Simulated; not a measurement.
# Ni6Cl8, r2SCAN: a self-consistent calculation at fixed positions

Program: an electronic-structure code (development build), plane waves with its own PAW datasets. The cell is a known structure type with other elements put in, at an estimated volume. It was generated, and needn't be a real material.

## Input

Lengths are in Å, energies in eV and positions fractional. Keys for the starting density, mixing and convergence are left out.

```yaml
crystal:
  lattice:
    - [0.0, 0.0, 3.56942702]
    - [0.0, -12.03151594, 0.0]
    - [6.04036991, 0.0, 1.78471402]
  atoms:
    - { symbol: Ni, position: [0.627, 0.75, 0.746] }
    - { symbol: Ni, position: [0.373, 0.25, 0.254] }
    - { symbol: Cl, position: [0.5, 0.0, 0.0] }
    - { symbol: Cl, position: [0.5, 0.5, 0.0] }
    - { symbol: Cl, position: [0.972, 0.75, 0.056] }
    - { symbol: Cl, position: [0.028, 0.25, 0.944] }
    - { symbol: Cl, position: [0.779, 0.38, 0.442] }
    - { symbol: Cl, position: [0.221, 0.62, 0.558] }
    - { symbol: Cl, position: [0.779, 0.12, 0.442] }
    - { symbol: Cl, position: [0.221, 0.88, 0.558] }
    - { symbol: Ni, position: [0.872, 0.929, 0.256] }
    - { symbol: Ni, position: [0.128, 0.071, 0.744] }
    - { symbol: Ni, position: [0.872, 0.571, 0.256] }
    - { symbol: Ni, position: [0.128, 0.429, 0.744] }
kpoints:
  mp_grid: { grid: [5, 2, 3], shift: [0.0, 0.5, 0.0] }
magnetization:
  spin_polarized: false
scf:
  occupations: { method: fermi_dirac }
  lower_state_search: "off"
hamiltonian:
  pseudopotentials: { kind: paw }
  xc: r2scan
basis:
  ecutwfc: 500
```

## Result

- Free energy: -43743.3089 eV per cell, -3124.5221 eV per atom (its zero depends on the PAW datasets)
- Energy extrapolated to zero smearing: -43742.9399 eV per cell
- Valence electrons: 164
- k-points at the start of the run: 8
- Spin: not polarised

Electrons near each atom are the smooth valence density's integral over a sphere (radii in Å: Ni 1.38, Cl 1.28). The spheres may overlap, only waves up to 11 Å⁻¹ are summed, and the values aren't ionic charges.

| Atom | Electrons |
|---|---|
| Ni 1 | 17.01 |
| Ni 2 | 17.01 |
| Cl 3 | 6.24 |
| Cl 4 | 6.24 |
| Cl 5 | 6.22 |
| Cl 6 | 6.22 |
| Cl 7 | 6.21 |
| Cl 8 | 6.21 |
| Cl 9 | 6.21 |
| Cl 10 | 6.21 |
| Ni 11 | 17.11 |
| Ni 12 | 17.11 |
| Ni 13 | 17.11 |
| Ni 14 | 17.11 |

Long-wave Fourier components of the smooth valence density, as its integral over the cell times exp(-iG·r), in electrons:

| h k l | d, Å | Re | Im |
|---|---|---|---|
| 0 0 1 | 6.040 | -2.43 | 0.00 |
| 0 2 0 | 6.016 | 9.92 | 0.00 |
| 0 1 1 | 5.398 | -6.07 | 0.00 |
| 0 1 -1 | 5.398 | 6.07 | 0.00 |
| 0 2 1 | 4.263 | -1.23 | 0.00 |
| 0 2 -1 | 4.263 | -1.23 | 0.00 |
| 1 0 0 | 3.423 | 22.5 | 0.00 |
| 1 0 1 | 3.423 | 22.5 | 0.00 |
| 0 3 1 | 3.341 | 76.4 | 0.00 |
| 0 3 -1 | 3.341 | -76.4 | 0.00 |
| 1 1 0 | 3.292 | -28.6 | 0.00 |
| 1 1 1 | 3.292 | 28.6 | 0.00 |
| 1 -1 0 | 3.292 | 28.6 | 0.00 |
| 1 -1 1 | 3.292 | -28.6 | 0.00 |

This state isn't known to be the ground state.
